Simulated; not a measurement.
# Y3Ag3Ge3, a composed functional: a self-consistent calculation at fixed positions

Program: an electronic-structure code (development build), plane waves with its own PAW datasets. The cell is a known structure type with other elements put in, at an estimated volume. It was generated, and needn't be a real material.

## Input

Lengths are in Å, energies in eV and positions fractional. Keys for the starting density, mixing and convergence are left out.

```yaml
crystal:
  lattice:
    - [7.125672, 0.0, 0.0]
    - [-3.562836, 6.171013, 0.0]
    - [0.0, 0.0, 4.209719]
  atoms:
    - { symbol: "Y", position: [0.5828, 0.0, 0.0] }
    - { symbol: "Y", position: [0.4172, 0.4172, 0.0] }
    - { symbol: "Y", position: [0.0, 0.5828, 0.0] }
    - { symbol: Ag, position: [0.3333, 0.6667, 0.5] }
    - { symbol: Ag, position: [0.6667, 0.3333, 0.5] }
    - { symbol: Ag, position: [0.0, 0.0, 0.0] }
    - { symbol: Ge, position: [0.2459, 0.0, 0.5] }
    - { symbol: Ge, position: [0.7541, 0.7541, 0.5] }
    - { symbol: Ge, position: [0.0, 0.2459, 0.5] }
kpoints:
  mp_grid: { grid: [2, 2, 3], shift: [0, 0, 0] }
magnetization:
  spin_polarized: false
scf:
  occupations: { method: gaussian, width: 0.2636 }
hamiltonian:
  pseudopotentials: { kind: paw }
  xc: { exchange: pbe, correlation: pbe, exx: { coeff: 0.105 } }
basis:
  ecutwfc: 420
```

## Result

The hybrid ran on the mesh above. Its free energy and density were then corrected to a 3×3×4 mesh, by adding the change that a PBE run showed between the two meshes.

- Free energy: -47213.3445 eV per cell, -5245.9272 eV per atom (its zero depends on the PAW datasets)
- Valence electrons: 132
- k-points at the start of the run: 6
- Spin: not polarised

Electrons near each atom are the smooth valence density's integral over a sphere (radii in Å: Y 1.40, Ag 1.40, Ge 1.40). The spheres may overlap, only waves up to 11 Å⁻¹ are summed, and the values aren't ionic charges.

| Atom | Electrons |
|---|---|
| Y 1 | 8.84 |
| Y 2 | 8.84 |
| Y 3 | 8.84 |
| Ag 4 | 18.30 |
| Ag 5 | 18.30 |
| Ag 6 | 18.25 |
| Ge 7 | 12.92 |
| Ge 8 | 12.91 |
| Ge 9 | 12.92 |

Long-wave Fourier components of the smooth valence density, as its integral over the cell times exp(-iG·r), in electrons:

| h k l | d, Å | Re | Im |
|---|---|---|---|
| 0 1 0 | 6.171 | 6.69 | 0.00 |
| 1 0 0 | 6.171 | 6.69 | 0.00 |
| 1 -1 0 | 6.171 | 6.67 | 0.00 |
| 0 0 1 | 4.210 | -27.8 | 0.00 |
| 1 1 0 | 3.563 | 24.6 | -9.13 |
| 1 -2 0 | 3.563 | 24.6 | -9.13 |
| 2 -1 0 | 3.563 | 24.6 | 9.13 |
| 0 1 1 | 3.478 | 12.3 | 0.00 |
| 0 1 -1 | 3.478 | 12.3 | 0.00 |
| 1 0 1 | 3.478 | 12.3 | 0.00 |
| 1 0 -1 | 3.478 | 12.3 | 0.00 |
| 1 -1 1 | 3.478 | 12.3 | 0.00 |
| 1 -1 -1 | 3.478 | 12.3 | 0.00 |
| 0 2 0 | 3.086 | 0.82 | 0.00 |

This state isn't known to be the ground state.
